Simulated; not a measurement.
# NiTi2, r2SCAN: a self-consistent calculation at fixed positions

Program: an electronic-structure code (development build), plane waves with its own PAW datasets. The cell is a crystal's, with a point defect. It was generated, and needn't be a real material.

## Input

Lengths are in Å, energies in eV and positions fractional. Keys for the starting density, mixing and convergence are left out.

```yaml
crystal:
  lattice:
    - [4.684295, -0.020253, 0.02577]
    - [-0.018448, 3.988529, -0.061922]
    - [-0.330232, -0.040638, 2.753308]
  atoms:
    - { symbol: Ni, position: [0.25278, 0.769332, 0.991342] }
    - { symbol: Ti, position: [0.233208, 0.230077, 0.436375] }
    - { symbol: Ti, position: [0.735993, 0.80301, 0.434678] }
kpoints:
  mp_grid: { grid: [4, 5, 6], shift: [0.0, 0.5, 0.0] }
magnetization:
  spin_polarized: false
scf:
  occupations: { method: fermi_dirac }
  lower_state_search: "off"
hamiltonian:
  pseudopotentials: { kind: paw }
  xc: r2scan
basis:
  ecutwfc: 500
```

## Result

- Free energy: -10853.3071 eV per cell, -3617.7690 eV per atom (its zero depends on the PAW datasets)
- Energy extrapolated to zero smearing: -10853.2415 eV per cell
- Valence electrons: 42
- k-points at the start of the run: 62
- Spin: not polarised

Electrons near each atom are the smooth valence density's integral over a sphere (radii in Å: Ni 1.38, Ti 1.40). The spheres may overlap, only waves up to 11 Å⁻¹ are summed, and the values aren't ionic charges.

| Atom | Electrons |
|---|---|
| Ni 1 | 18.11 |
| Ti 2 | 11.12 |
| Ti 3 | 10.75 |

Long-wave Fourier components of the smooth valence density, as its integral over the cell times exp(-iG·r), in electrons:

| h k l | d, Å | Re | Im |
|---|---|---|---|
| 1 0 0 | 4.654 | -0.12 | -15.9 |
| 0 1 0 | 3.987 | 5.86 | 14.7 |
| 1 -1 0 | 3.047 | 0.37 | 1.41 |
| 1 1 0 | 3.009 | -0.58 | -1.84 |
| 0 0 1 | 2.754 | 0.82 | -4.58 |
| 1 0 -1 | 2.498 | -1.00 | -12.1 |
| 2 0 0 | 2.327 | -22.9 | -1.78 |
| 0 1 -1 | 2.299 | -0.28 | 12.7 |
| 1 0 1 | 2.260 | 0.30 | -11.4 |
| 0 1 1 | 2.234 | -1.49 | 10.5 |
| 1 1 -1 | 2.137 | 20.0 | -6.15 |
| 1 -1 -1 | 2.097 | -20.6 | 1.45 |
| 2 -1 0 | 2.021 | -2.88 | 9.75 |
| 2 1 0 | 1.999 | -4.00 | -10.3 |

This state isn't known to be the ground state.
